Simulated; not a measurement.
# F3La, HSE06: a self-consistent calculation at fixed positions

Program: an electronic-structure code (development build), plane waves with its own PAW datasets. The cell matches entry 1532322 of the Crystallography Open Database, at 0.976 times its volume per atom.

## Input

Lengths are in Å, energies in eV and positions fractional. Keys for the starting density, mixing and convergence are left out.

```yaml
crystal:
  lattice:
    - [0.0, 3.738486, 0.0]
    - [3.738486, 0.0, 0.0]
    - [1.869243, 1.869243, -3.261381]
  atoms:
    - { symbol: F, position: [0.25, 0.75, 0.5] }
    - { symbol: F, position: [0.75, 0.25, 0.5] }
    - { symbol: La, position: [0.0, 0.0, 0.0] }
    - { symbol: F, position: [0.5, 0.5, 0.0] }
kpoints:
  mp_grid: { grid: [3, 3, 3], shift: [0, 0, 0] }
magnetization:
  spin_polarized: false
scf:
  occupations: { method: gaussian, width: 0.1284 }
hamiltonian:
  pseudopotentials: { kind: paw }
  xc: hse06
basis:
  ecutwfc: 420
```

## Result

The hybrid ran on the mesh above. Its free energy and density were then corrected to a 6×6×6 mesh, by adding the change that a PBE run showed between the two meshes.

- Free energy: -8686.8655 eV per cell, -2171.7164 eV per atom (its zero depends on the PAW datasets)
- Valence electrons: 32
- k-points at the start of the run: 6
- Spin: not polarised

Electrons near each atom are the smooth valence density's integral over a sphere (radii in Å: F 0.96, La 1.40). The spheres may overlap, only waves up to 11 Å⁻¹ are summed, and the values aren't ionic charges.

| Atom | Electrons |
|---|---|
| F 1 | 6.81 |
| F 2 | 6.81 |
| La 3 | 8.06 |
| F 4 | 6.78 |

Long-wave Fourier components of the smooth valence density, as its integral over the cell times exp(-iG·r), in electrons:

| h k l | d, Å | Re | Im |
|---|---|---|---|
| 0 0 1 | 3.261 | -1.21 | 0.00 |
| 0 1 0 | 3.244 | -1.27 | 0.00 |
| 0 1 1 | 3.244 | -1.27 | 0.00 |
| 1 0 0 | 3.244 | -1.27 | 0.00 |
| 1 0 1 | 3.244 | -1.27 | 0.00 |
| 1 1 1 | 2.643 | -1.94 | 0.00 |
| 1 -1 0 | 2.643 | -1.94 | 0.00 |
| 1 1 0 | 2.054 | 14.1 | 0.00 |
| 1 1 2 | 2.054 | 14.1 | 0.00 |
| 1 -1 1 | 2.054 | 14.1 | 0.00 |
| 1 -1 -1 | 2.054 | 14.1 | 0.00 |
| 0 1 2 | 1.879 | -2.62 | 0.00 |
| 0 1 -1 | 1.879 | -2.62 | 0.00 |
| 1 0 2 | 1.879 | -2.62 | 0.00 |

This state isn't known to be the ground state.
